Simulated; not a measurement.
# Rh2Si2Co, a composed functional: a self-consistent calculation at fixed positions

Program: an electronic-structure code (development build), plane waves with its own PAW datasets. The cell is a known structure type with other elements put in, then strained and with its atoms displaced. It was generated, and needn't be a real material.

## Input

Lengths are in Å, energies in eV and positions fractional. Keys for the starting density, mixing and convergence are left out.

```yaml
crystal:
  lattice:
    - [-0.061458, 3.627094, 0.037363]
    - [3.750465, -0.061458, -0.006828]
    - [1.852889, 1.736929, -4.442055]
  atoms:
    - { symbol: Rh, position: [0.757994, 0.245114, 0.500647] }
    - { symbol: Rh, position: [0.228989, 0.728679, 0.507268] }
    - { symbol: Si, position: [0.370142, 0.38006, 0.241059] }
    - { symbol: Si, position: [0.627834, 0.61629, 0.738015] }
    - { symbol: Co, position: [0.967025, 0.012556, 0.997681] }
kpoints:
  mp_grid: { grid: [3, 3, 3], shift: [0, 0, 0] }
magnetization:
  spin_polarized: false
scf:
  occupations: { method: fermi_dirac }
hamiltonian:
  pseudopotentials: { kind: paw }
  xc:
    exchange: pbe
    correlation: pbe
    exx: { coeff: 0.176, omega: 0.121 }
basis:
  ecutwfc: 420
```

## Result

The hybrid ran on the mesh above. Its free energy and density were then corrected to a 5×5×4 mesh, by adding the change that a PBE run showed between the two meshes.

- Free energy: -19203.9817 eV per cell, -3840.7963 eV per atom (its zero depends on the PAW datasets)
- Valence electrons: 59
- k-points at the start of the run: 14
- Spin: not polarised

Electrons near each atom are the smooth valence density's integral over a sphere (radii in Å: Rh 1.40, Si 1.40, Co 1.39). The spheres may overlap, only waves up to 11 Å⁻¹ are summed, and the values aren't ionic charges.

| Atom | Electrons |
|---|---|
| Rh 1 | 17.42 |
| Rh 2 | 17.44 |
| Si 3 | 4.89 |
| Si 4 | 5.40 |
| Co 5 | 16.43 |

Long-wave Fourier components of the smooth valence density, as its integral over the cell times exp(-iG·r), in electrons:

| h k l | d, Å | Re | Im |
|---|---|---|---|
| 0 0 1 | 4.457 | -12.7 | 0.90 |
| 0 1 1 | 3.460 | 12.2 | -1.00 |
| 0 1 0 | 3.452 | 9.93 | -1.19 |
| 1 0 0 | 3.382 | 13.2 | 2.85 |
| 1 0 1 | 3.334 | 9.26 | 2.76 |
| 1 -1 0 | 2.650 | -6.41 | 4.14 |
| 1 1 1 | 2.564 | -5.61 | -0.06 |
| 0 1 2 | 2.332 | 11.3 | -0.47 |
| 0 1 -1 | 2.325 | 12.6 | -0.91 |
| 1 0 -1 | 2.321 | 9.38 | 1.94 |
| 1 -1 -1 | 2.295 | 26.4 | 2.61 |
| 1 0 2 | 2.275 | 11.6 | 2.55 |
| 1 -1 1 | 2.261 | 26.0 | 2.09 |
| 1 1 0 | 2.234 | 25.7 | 3.24 |

This state isn't known to be the ground state.
